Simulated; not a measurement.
# F6CdTi, a composed functional: a self-consistent calculation at fixed positions

Program: an electronic-structure code (development build), plane waves with its own PAW datasets. The cell is strained, with displaced atoms. It was generated, and needn't be a real material.

## Input

Lengths are in Å, energies in eV and positions fractional. Keys for the starting density, mixing and convergence are left out.

```yaml
crystal:
  lattice:
    - [5.32814, 0.125593, 0.168072]
    - [-2.555303, 4.825354, -0.058095]
    - [-2.479497, 1.59302, 4.74014]
  atoms:
    - { symbol: F, position: [0.392377, 0.949053, 0.21265] }
    - { symbol: F, position: [0.063673, 0.223174, 0.235497] }
    - { symbol: F, position: [0.769833, 0.604048, 0.213081] }
    - { symbol: F, position: [0.598856, 0.02733, 0.783448] }
    - { symbol: F, position: [0.957887, 0.76119, 0.792092] }
    - { symbol: F, position: [0.212382, 0.399316, 0.801524] }
    - { symbol: Cd, position: [0.01742, 0.996785, 0.97055] }
    - { symbol: Ti, position: [0.489596, 0.511762, 0.490508] }
kpoints:
  mp_grid: { grid: [4, 4, 4], shift: [0.0, 0.5, 0.5] }
magnetization:
  spin_polarized: false
scf:
  occupations: { method: cold, width: 0.0595 }
  lower_state_search: "off"
hamiltonian:
  pseudopotentials: { kind: paw }
  xc: { exchange: pbe, correlation: lyp }
basis:
  ecutwfc: 420
```

## Result

- Free energy: -15605.4059 eV per cell, -1950.6757 eV per atom (its zero depends on the PAW datasets)
- Energy extrapolated to zero smearing: -15605.4059 eV per cell
- Valence electrons: 74
- k-points at the start of the run: 32
- Spin: not polarised

Electrons near each atom are the smooth valence density's integral over a sphere (radii in Å: F 0.96, Cd 1.40, Ti 1.40). The spheres may overlap, only waves up to 11 Å⁻¹ are summed, and the values aren't ionic charges.

| Atom | Electrons |
|---|---|
| F 1 | 6.65 |
| F 2 | 6.58 |
| F 3 | 6.60 |
| F 4 | 6.60 |
| F 5 | 6.73 |
| F 6 | 6.67 |
| Cd 7 | 19.64 |
| Ti 8 | 9.92 |

Long-wave Fourier components of the smooth valence density, as the integral over the cell of the density times exp(-iG·r), in electrons:

| h k l | d, Å | Re | Im |
|---|---|---|---|
| 0 0 1 | 4.808 | 15.9 | 2.19 |
| 0 1 0 | 4.614 | 11.2 | 2.07 |
| 1 0 0 | 4.604 | 11.6 | -3.32 |
| 1 -1 -1 | 4.307 | 11.0 | -4.00 |
| 0 1 1 | 4.060 | 21.7 | 3.77 |
| 1 -1 0 | 3.958 | 22.9 | -0.57 |
| 1 0 -1 | 3.869 | 22.8 | -5.30 |
| 1 0 1 | 2.961 | 21.0 | 1.97 |
| 0 1 -1 | 2.889 | 21.5 | -1.95 |
| 1 1 0 | 2.834 | 3.03 | -2.16 |
| 1 -1 -2 | 2.768 | 21.6 | -7.01 |
| 1 -2 -1 | 2.722 | 3.75 | -3.28 |
| 2 -1 -1 | 2.658 | 4.26 | -3.40 |
| 1 -1 1 | 2.498 | 2.00 | -2.38 |

This state isn't known to be the ground state.
